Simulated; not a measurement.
# Sn2Mn2Cs, revPBE with spin-orbit coupling: a self-consistent calculation at fixed positions

Program: an electronic-structure code (development build), plane waves with its own PAW datasets. The cell is a known structure type with other elements put in, at an estimated volume. It was generated, and needn't be a real material.

## Input

Lengths are in Å, energies in eV and positions fractional. Keys for the starting density, mixing and convergence are left out.

```yaml
crystal:
  lattice:
    - [0.0, 4.5046, 0.0]
    - [4.5046, 0.0, 0.0]
    - [2.2523, 2.2523, -6.075395]
  atoms:
    - { symbol: Sn, position: [0.384, 0.384, 0.232] }
    - { symbol: Sn, position: [0.616, 0.616, 0.768] }
    - { symbol: Mn, position: [0.75, 0.25, 0.5] }
    - { symbol: Mn, position: [0.25, 0.75, 0.5] }
    - { symbol: Cs, position: [0.0, 0.0, 0.0] }
kpoints:
  mp_grid: { grid: [4, 4, 3], shift: [0.0, 0.0, 0.5] }
magnetization:
  noncollinear: true
  spin_orbit: true
scf:
  occupations: { method: fermi_dirac, width: 0.0366 }
hamiltonian:
  pseudopotentials: { kind: paw_fr }
  xc: revpbe
basis:
  ecutwfc: 420
```

## Result

- Free energy: -25546.7971 eV per cell, -5109.3594 eV per atom (its zero depends on the PAW datasets)
- Energy extrapolated to zero smearing: -25546.7665 eV per cell
- Valence electrons: 67
- k-points at the start of the run: 17
- Spin: spinor wavefunctions, with every site's spin moment under 0.01 μB

Electrons near each atom are the smooth valence density's integral over a sphere (radii in Å: Sn 1.40, Mn 1.40, Cs 1.40). The spheres may overlap, only waves up to 11 Å⁻¹ are summed, and the values aren't ionic charges.

| Atom | Electrons |
|---|---|
| Sn 1 | 12.37 |
| Sn 2 | 12.37 |
| Mn 3 | 14.12 |
| Mn 4 | 14.12 |
| Cs 5 | 6.77 |

Long-wave Fourier components of the smooth valence density, as its integral over the cell times exp(-iG·r), in electrons:

| h k l | d, Å | Re | Im |
|---|---|---|---|
| 0 0 1 | 6.075 | -17.8 | 0.00 |
| 0 1 0 | 4.224 | -10.4 | 0.00 |
| 1 0 0 | 4.224 | -10.4 | 0.00 |
| 0 1 1 | 4.224 | -10.4 | 0.00 |
| 1 0 1 | 4.224 | -10.4 | 0.00 |
| 1 1 1 | 3.185 | -0.97 | 0.00 |
| 1 -1 0 | 3.185 | -0.98 | 0.00 |
| 0 0 2 | 3.038 | 7.74 | 0.00 |
| 0 1 2 | 3.012 | 12.5 | 0.00 |
| 0 1 -1 | 3.012 | 12.5 | 0.00 |
| 1 0 2 | 3.012 | 12.5 | 0.00 |
| 1 0 -1 | 3.012 | 12.5 | 0.00 |
| 1 1 0 | 2.821 | 24.3 | 0.00 |
| 1 1 2 | 2.821 | 24.3 | 0.00 |

A later search on this cell and these settings reached a state 553 meV per atom lower, so the state above isn't the ground state.
